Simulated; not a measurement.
# Ca4Pd4In2, PBE: a self-consistent calculation at fixed positions

Program: an electronic-structure code (development build), plane waves with its own PAW datasets. The cell is a known structure type with other elements put in, at an estimated volume. It was generated, and needn't be a real material.

## Input

Lengths are in Å, energies in eV and positions fractional. Keys for the starting density, mixing and convergence are left out.

```yaml
crystal:
  lattice:
    - [0.0, 5.908099, 0.0]
    - [5.133242, -2.954049, 0.0]
    - [1.923054, 0.0, -7.90067]
  atoms:
    - { symbol: Ca, position: [0.49104, 0.70288, 0.64786] }
    - { symbol: Ca, position: [0.78816, 0.29712, 0.85214] }
    - { symbol: Ca, position: [0.50896, 0.29712, 0.35214] }
    - { symbol: Ca, position: [0.21184, 0.70288, 0.14786] }
    - { symbol: Pd, position: [0.2688, 0.26626, 0.99699] }
    - { symbol: Pd, position: [0.00254, 0.73374, 0.50301] }
    - { symbol: Pd, position: [0.7312, 0.73374, 0.00301] }
    - { symbol: Pd, position: [0.99746, 0.26626, 0.49699] }
    - { symbol: In, position: [0.1345, 0.0, 0.75] }
    - { symbol: In, position: [0.8655, 0.0, 0.25] }
kpoints:
  mp_grid: { grid: [4, 4, 3], shift: [0.0, 0.0, 0.0] }
magnetization:
  spin_polarized: false
scf:
  occupations: { method: fermi_dirac }
  lower_state_search: "off"
hamiltonian:
  pseudopotentials: { kind: paw }
  xc: pbe
basis:
  ecutwfc: 420
```

## Result

- Free energy: -46361.7223 eV per cell, -4636.1722 eV per atom (its zero depends on the PAW datasets)
- Energy extrapolated to zero smearing: -46361.6541 eV per cell
- Valence electrons: 138
- k-points at the start of the run: 17
- Spin: not polarised

Electrons near each atom are the smooth valence density's integral over a sphere (radii in Å: Ca 1.40, Pd 1.40, In 1.40). The spheres may overlap, only waves up to 11 Å⁻¹ are summed, and the values aren't ionic charges.

| Atom | Electrons |
|---|---|
| Ca 1 | 8.40 |
| Ca 2 | 8.40 |
| Ca 3 | 8.40 |
| Ca 4 | 8.40 |
| Pd 5 | 17.28 |
| Pd 6 | 17.28 |
| Pd 7 | 17.28 |
| Pd 8 | 17.28 |
| In 9 | 11.59 |
| In 10 | 11.59 |

Long-wave Fourier components of the smooth valence density, as its integral over the cell times exp(-iG·r), in electrons:

| h k l | d, Å | Re | Im |
|---|---|---|---|
| 1 0 0 | 5.083 | 29.3 | 0.00 |
| 1 -1 0 | 5.083 | 29.3 | 0.00 |
| 0 1 0 | 4.988 | 5.56 | 0.00 |
| 1 0 1 | 4.531 | -17.5 | 0.00 |
| 1 -1 -1 | 4.531 | 17.5 | 0.00 |
| 1 0 -1 | 4.058 | -25.9 | 0.00 |
| 1 -1 1 | 4.058 | 25.9 | 0.00 |
| 0 0 2 | 3.950 | 29.4 | 0.00 |
| 0 1 2 | 3.530 | 4.73 | 0.00 |
| 1 0 2 | 3.319 | 2.86 | 0.00 |
| 1 -1 -2 | 3.319 | 2.86 | 0.00 |
| 2 -1 0 | 2.954 | -12.0 | 0.00 |
| 1 0 -2 | 2.952 | 22.8 | 0.00 |
| 1 -1 2 | 2.952 | 22.8 | 0.00 |

This state isn't known to be the ground state.
